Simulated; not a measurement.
# Fe6Cs2Te6, r2SCAN: a self-consistent calculation at fixed positions

Program: an electronic-structure code (development build), plane waves with its own PAW datasets. The cell is disordered. It was generated, and needn't be a real material.

## Input

Lengths are in Å, energies in eV and positions fractional. Keys for the starting density, mixing and convergence are left out.

```yaml
crystal:
  lattice:
    - [6.676588, -0.460882, -0.483518]
    - [-0.915028, 6.469556, -0.31593]
    - [0.509738, 0.693078, 8.453907]
  atoms:
    - { symbol: Fe, position: [0.203736, 0.609122, 0.152999] }
    - { symbol: Fe, position: [0.191236, 0.201214, 0.597008] }
    - { symbol: Fe, position: [0.076238, 0.98573, 0.893054] }
    - { symbol: Fe, position: [0.739154, 0.036837, 0.730947] }
    - { symbol: Fe, position: [0.976762, 0.365862, 0.372822] }
    - { symbol: Fe, position: [0.239023, 0.204497, 0.151734] }
    - { symbol: Cs, position: [0.844871, 0.848017, 0.29787] }
    - { symbol: Cs, position: [0.328723, 0.735511, 0.554902] }
    - { symbol: Te, position: [0.858296, 0.271683, 0.052647] }
    - { symbol: Te, position: [0.441414, 0.866994, 0.940074] }
    - { symbol: Te, position: [0.569322, 0.361998, 0.397199] }
    - { symbol: Te, position: [0.557284, 0.50399, 0.046554] }
    - { symbol: Te, position: [0.87114, 0.636147, 0.744685] }
    - { symbol: Te, position: [0.199495, 0.410796, 0.872437] }
kpoints:
  mp_grid: { grid: [3, 3, 2], shift: [0.0, 0.0, 0.5] }
magnetization:
  spin_polarized: false
scf:
  occupations: { method: fermi_dirac, width: 0.0262 }
  lower_state_search: "off"
hamiltonian:
  pseudopotentials: { kind: paw }
  xc: r2scan
basis:
  ecutwfc: 500
```

## Result

- Free energy: -80235.8313 eV per cell, -5731.1308 eV per atom (its zero depends on the PAW datasets)
- Energy extrapolated to zero smearing: -80235.8018 eV per cell
- Valence electrons: 210
- k-points at the start of the run: 9
- Spin: not polarised

Electrons near each atom are the smooth valence density's integral over a sphere (radii in Å: Fe 1.40, Cs 1.40, Te 1.40). The spheres may overlap, only waves up to 11 Å⁻¹ are summed, and the values aren't ionic charges.

| Atom | Electrons |
|---|---|
| Fe 1 | 15.37 |
| Fe 2 | 15.12 |
| Fe 3 | 15.36 |
| Fe 4 | 15.07 |
| Fe 5 | 15.22 |
| Fe 6 | 15.33 |
| Cs 7 | 6.74 |
| Cs 8 | 6.74 |
| Te 9 | 14.16 |
| Te 10 | 14.17 |
| Te 11 | 14.07 |
| Te 12 | 14.24 |
| Te 13 | 14.08 |
| Te 14 | 14.20 |

Long-wave Fourier components of the smooth valence density, as its integral over the cell times exp(-iG·r), in electrons:

| h k l | d, Å | Re | Im |
|---|---|---|---|
| 0 0 1 | 8.494 | 34.8 | 5.65 |
| 1 0 0 | 6.569 | 21.9 | -19.4 |
| 0 1 0 | 6.403 | -16.8 | -30.1 |
| 1 0 -1 | 5.229 | 5.22 | -20.6 |
| 0 1 1 | 5.166 | -15.7 | 40.0 |
| 1 0 1 | 5.164 | -10.6 | -6.61 |
| 1 -1 0 | 5.137 | 11.5 | 19.5 |
| 0 1 -1 | 5.062 | 18.6 | -19.9 |
| 1 -1 -1 | 4.449 | 3.73 | 3.39 |
| 1 -1 1 | 4.344 | -4.17 | 18.8 |
| 0 0 2 | 4.247 | 3.91 | 2.04 |
| 1 1 0 | 4.180 | -3.22 | -12.0 |
| 1 1 1 | 3.759 | 9.48 | -19.7 |
| 1 1 -1 | 3.742 | 19.0 | 6.06 |

This state isn't known to be the ground state.
